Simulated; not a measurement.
# O6B2Gd2, r2SCAN: a self-consistent calculation at fixed positions

Program: an electronic-structure code (development build), plane waves with its own PAW datasets. The cell is a slab in vacuum. It was generated, and needn't be a real material.

## Input

Lengths are in Å, energies in eV and positions fractional. Keys for the starting density, mixing and convergence are left out.

```yaml
crystal:
  lattice:
    - [4.027531, 0.0, 0.0]
    - [2.01127, 3.488354, 0.0]
    - [0.0, 0.0, 17.64534]
  atoms:
    - { symbol: O, position: [0.176162, 0.135547, 0.423334] }
    - { symbol: O, position: [0.826901, 0.291491, 0.177301] }
    - { symbol: O, position: [0.726374, 0.128237, 0.411502] }
    - { symbol: O, position: [0.885449, 0.832272, 0.174496] }
    - { symbol: O, position: [0.133641, 0.732882, 0.421067] }
    - { symbol: O, position: [0.305465, 0.820271, 0.173754] }
    - { symbol: B, position: [0.334939, 0.331303, 0.425207] }
    - { symbol: B, position: [0.664255, 0.67828, 0.175331] }
    - { symbol: Gd, position: [0.014489, 0.983971, 0.294798] }
    - { symbol: Gd, position: [0.02079, 0.996487, 0.054667] }
kpoints:
  mp_grid: { grid: [5, 5, 1], shift: [0.0, 0.0, 0.0] }
magnetization:
  spin_polarized: false
scf:
  occupations: { method: gaussian, width: 0.018 }
  lower_state_search: standard
hamiltonian:
  pseudopotentials: { kind: paw }
  xc: r2scan
basis:
  ecutwfc: 500
```

## Result

- Free energy: -22389.3812 eV per cell, -2238.9381 eV per atom (its zero depends on the PAW datasets)
- Energy extrapolated to zero smearing: -22389.3783 eV per cell
- Valence electrons: 78
- k-points at the start of the run: 13
- Spin: not polarised

Electrons near each atom are the smooth valence density's integral over a sphere (radii in Å: O 0.95, B 1.15, Gd 1.40). The spheres may overlap, only waves up to 11 Å⁻¹ are summed, and the values aren't ionic charges.

| Atom | Electrons |
|---|---|
| O 1 | 5.99 |
| O 2 | 5.95 |
| O 3 | 5.83 |
| O 4 | 6.02 |
| O 5 | 5.81 |
| O 6 | 6.08 |
| B 7 | 5.82 |
| B 8 | 6.36 |
| Gd 9 | 15.96 |
| Gd 10 | 15.85 |

Long-wave Fourier components of the smooth valence density, as the integral over the cell of the density times exp(-iG·r), in electrons:

| h k l | d, Å | Re | Im |
|---|---|---|---|
| 0 0 1 | 17.645 | 2.90 | -51.4 |
| 0 0 2 | 8.823 | -2.39 | -1.04 |
| 0 0 3 | 5.882 | -0.95 | -18.9 |
| 0 0 4 | 4.411 | -4.71 | 7.33 |
| 0 0 5 | 3.529 | 11.3 | -11.3 |
| 1 0 0 | 3.489 | 30.8 | -2.79 |
| 0 1 0 | 3.488 | 31.4 | 3.03 |
| 1 1 0 | 3.487 | 32.2 | -0.40 |
| 1 0 1 | 3.423 | 6.17 | -15.2 |
| 1 0 -1 | 3.423 | 5.23 | 24.7 |
| 0 1 1 | 3.422 | 8.35 | -14.5 |
| 0 1 -1 | 3.422 | 0.47 | 25.5 |
| 1 1 1 | 3.421 | 5.86 | -27.7 |
| 1 1 -1 | 3.421 | 8.02 | 15.5 |

This state isn't known to be the ground state. Spin polarisation was switched off, and a magnetic state may lie much lower.
